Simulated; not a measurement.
# NH3, r2SCAN: a self-consistent calculation at fixed positions

Program: an electronic-structure code (development build), plane waves with its own PAW datasets. The system is an isolated atom, molecule or cluster in a periodic box.

## Input

Lengths are in Å, energies in eV and positions fractional. Keys for the starting density, mixing and convergence are left out.

```yaml
crystal:
  lattice:
    - [8.897565, 0.0, 0.0]
    - [0.0, 8.756773, 0.0]
    - [0.0, 0.0, 8.387183]
  atoms:
    - { symbol: "N", position: [0.53176433, 0.521475833, 0.466441041] }
    - { symbol: H, position: [0.535712121, 0.577892233, 0.559291637] }
    - { symbol: H, position: [0.415428473, 0.485933748, 0.440708363] }
    - { symbol: H, position: [0.584571527, 0.422107767, 0.486257517] }
kpoints:
  mp_grid: { grid: [1, 1, 1], shift: [0.0, 0.0, 0.0] }
magnetization:
  spin_polarized: false
scf:
  occupations: { method: fixed }
  lower_state_search: "off"
hamiltonian:
  pseudopotentials: { kind: paw }
  xc: r2scan
basis:
  ecutwfc: 500
```

## Result

- Free energy: -433.2792 eV per cell, -108.3198 eV per atom (its zero depends on the PAW datasets)
- Valence electrons: 8
- k-points at the start of the run: 1
- Spin: not polarised

Electrons near each atom are the smooth valence density's integral over a sphere (radii in Å: N 1.02, H 0.66). The spheres may overlap, only waves up to 11 Å⁻¹ are summed, and the values aren't ionic charges.

| Atom | Electrons |
|---|---|
| N 1 | 5.49 |
| H 2 | 1.16 |
| H 3 | 0.82 |
| H 4 | 0.99 |

Long-wave Fourier components of the smooth valence density, as its integral over the cell times exp(-iG·r), in electrons:

| h k l | d, Å | Re | Im |
|---|---|---|---|
| 1 0 0 | 8.898 | -7.27 | 1.23 |
| 0 1 0 | 8.757 | -7.36 | 0.67 |
| 0 0 1 | 8.387 | -7.29 | -1.21 |
| 1 1 0 | 6.241 | 6.60 | -1.75 |
| 1 -1 0 | 6.241 | 6.80 | -0.45 |
| 1 0 1 | 6.103 | 6.74 | -0.05 |
| 1 0 -1 | 6.103 | 6.53 | -2.22 |
| 0 1 1 | 6.057 | 6.75 | 0.57 |
| 0 1 -1 | 6.057 | 6.68 | -1.73 |
| 1 1 1 | 5.007 | -6.17 | 0.58 |
| 1 1 -1 | 5.007 | -5.91 | 2.61 |
| 1 -1 1 | 5.007 | -6.26 | -0.60 |
| 1 -1 -1 | 5.007 | -6.13 | 1.49 |
| 2 0 0 | 4.449 | 5.46 | -2.06 |

This state isn't known to be the ground state.
